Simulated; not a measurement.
# Ga2Na2As4K4, PBE: a self-consistent calculation at fixed positions

Program: an electronic-structure code (development build), plane waves with its own PAW datasets. The cell is strained, with displaced atoms. It was generated, and needn't be a real material.

## Input

Lengths are in Å, energies in eV and positions fractional. Keys for the starting density, mixing and convergence are left out.

```yaml
crystal:
  lattice:
    - [-0.017081, -0.114556, 6.732954]
    - [6.803277, 0.085659, -0.017496]
    - [3.504379, 7.673998, -3.50426]
  atoms:
    - { symbol: Ga, position: [0.718585, 0.470177, 0.98852] }
    - { symbol: Ga, position: [0.255137, 0.529221, 0.005249] }
    - { symbol: Na, position: [0.31362, 0.885492, 0.066] }
    - { symbol: Na, position: [0.789046, 0.004137, 0.037399] }
    - { symbol: As, position: [0.597086, 0.605793, 0.241838] }
    - { symbol: As, position: [0.437155, 0.412879, 0.836949] }
    - { symbol: As, position: [0.916198, 0.83821, 0.774604] }
    - { symbol: As, position: [0.075343, 0.229805, 0.155149] }
    - { symbol: K, position: [0.802059, 0.40968, 0.651424] }
    - { symbol: K, position: [0.17917, 0.61529, 0.330396] }
    - { symbol: K, position: [0.64736, 0.988381, 0.343814] }
    - { symbol: K, position: [0.319595, 0.950214, 0.639086] }
kpoints:
  mp_grid: { grid: [3, 3, 3], shift: [0.0, 0.0, 0.0] }
magnetization:
  spin_polarized: false
scf:
  occupations: { method: fermi_dirac }
  lower_state_search: "off"
hamiltonian:
  pseudopotentials: { kind: paw }
  xc: pbe
basis:
  ecutwfc: 420
```

## Result

- Free energy: -36116.4231 eV per cell, -3009.7019 eV per atom (its zero depends on the PAW datasets)
- Energy extrapolated to zero smearing: -36116.4182 eV per cell
- Valence electrons: 140
- k-points at the start of the run: 14
- Spin: not polarised

Electrons near each atom are the smooth valence density's integral over a sphere (radii in Å: Ga 1.40, Na 1.40, As 1.40, K 1.40). The spheres may overlap, only waves up to 11 Å⁻¹ are summed, and the values aren't ionic charges.

| Atom | Electrons |
|---|---|
| Ga 1 | 12.40 |
| Ga 2 | 11.95 |
| Na 3 | 8.66 |
| Na 4 | 8.38 |
| As 5 | 14.11 |
| As 6 | 14.44 |
| As 7 | 13.93 |
| As 8 | 14.10 |
| K 9 | 7.84 |
| K 10 | 7.85 |
| K 11 | 7.87 |
| K 12 | 7.84 |

Long-wave Fourier components of the smooth valence density, as its integral over the cell times exp(-iG·r), in electrons:

| h k l | d, Å | Re | Im |
|---|---|---|---|
| 0 0 1 | 7.569 | 40.2 | -5.62 |
| 0 1 1 | 6.263 | -15.9 | -5.49 |
| 1 0 -1 | 6.229 | 3.03 | -7.34 |
| 0 1 0 | 6.147 | -19.5 | 8.33 |
| 1 0 0 | 6.074 | -5.66 | 3.05 |
| 1 -1 -1 | 4.795 | -15.1 | 3.08 |
| 1 1 0 | 4.773 | 16.5 | -2.33 |
| 1 -1 -2 | 4.129 | -28.4 | -6.55 |
| 1 0 -2 | 4.105 | 4.08 | 8.35 |
| 0 1 2 | 4.102 | -10.5 | -23.4 |
| 1 1 -1 | 4.050 | 34.9 | -4.57 |
| 1 1 1 | 4.026 | -9.37 | 10.7 |
| 0 1 -1 | 4.005 | -14.0 | -5.69 |
| 1 -1 0 | 3.976 | 16.3 | 6.21 |

This state isn't known to be the ground state.
